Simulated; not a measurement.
# HSnBiGa, PBE: a self-consistent calculation at fixed positions

Program: an electronic-structure code (development build), plane waves with its own PAW datasets. The cell is a known structure type with other elements put in, at an estimated volume. It was generated, and needn't be a real material.

## Input

Lengths are in Å, energies in eV and positions fractional. Keys for the starting density, mixing and convergence are left out.

```yaml
crystal:
  lattice:
    - [2.214338, 3.835345, 0.0]
    - [-2.214338, 3.835345, 0.0]
    - [0.0, 0.0, 5.231532]
  atoms:
    - { symbol: H, position: [0.6667, 0.6666, 0.9067] }
    - { symbol: Sn, position: [0.3333, 0.3334, 0.4352] }
    - { symbol: Bi, position: [0.0, 0.0, 0.0] }
    - { symbol: Ga, position: [0.6667, 0.6666, 0.5567] }
kpoints:
  mp_grid: { grid: [5, 5, 4], shift: [0.0, 0.0, 0.5] }
magnetization:
  spin_polarized: false
scf:
  occupations: { method: fermi_dirac }
  lower_state_search: "off"
hamiltonian:
  pseudopotentials: { kind: paw }
  xc: pbe
basis:
  ecutwfc: 420
```

## Result

- Free energy: -22218.3206 eV per cell, -5554.5802 eV per atom (its zero depends on the PAW datasets)
- Energy extrapolated to zero smearing: -22218.2898 eV per cell
- Valence electrons: 43
- k-points at the start of the run: 30
- Spin: not polarised

Electrons near each atom are the smooth valence density's integral over a sphere (radii in Å: H 0.66, Sn 1.40, Bi 1.40, Ga 1.40). The spheres may overlap, only waves up to 11 Å⁻¹ are summed, and the values aren't ionic charges.

| Atom | Electrons |
|---|---|
| H 1 | 0.59 |
| Sn 2 | 12.29 |
| Bi 3 | 12.63 |
| Ga 4 | 12.06 |

Long-wave Fourier components of the smooth valence density, as its integral over the cell times exp(-iG·r), in electrons:

| h k l | d, Å | Re | Im |
|---|---|---|---|
| 0 0 1 | 5.231 | -8.54 | -0.10 |
| 0 1 0 | 3.835 | -0.58 | 1.05 |
| 1 0 0 | 3.835 | -0.56 | 1.05 |
| 1 1 0 | 3.835 | -0.56 | -1.05 |
| 0 1 1 | 3.093 | 9.98 | -0.49 |
| 0 1 -1 | 3.093 | 21.9 | -0.21 |
| 1 0 1 | 3.093 | 9.97 | -0.49 |
| 1 0 -1 | 3.093 | 21.9 | -0.21 |
| 1 1 1 | 3.093 | 21.9 | 0.21 |
| 1 1 -1 | 3.093 | 9.97 | 0.49 |
| 0 0 2 | 2.616 | 18.2 | 0.32 |
| 1 2 0 | 2.214 | 19.1 | 0.00 |
| 1 -1 0 | 2.214 | 19.1 | 0.00 |
| 2 1 0 | 2.214 | 19.1 | 0.00 |

This state isn't known to be the ground state.
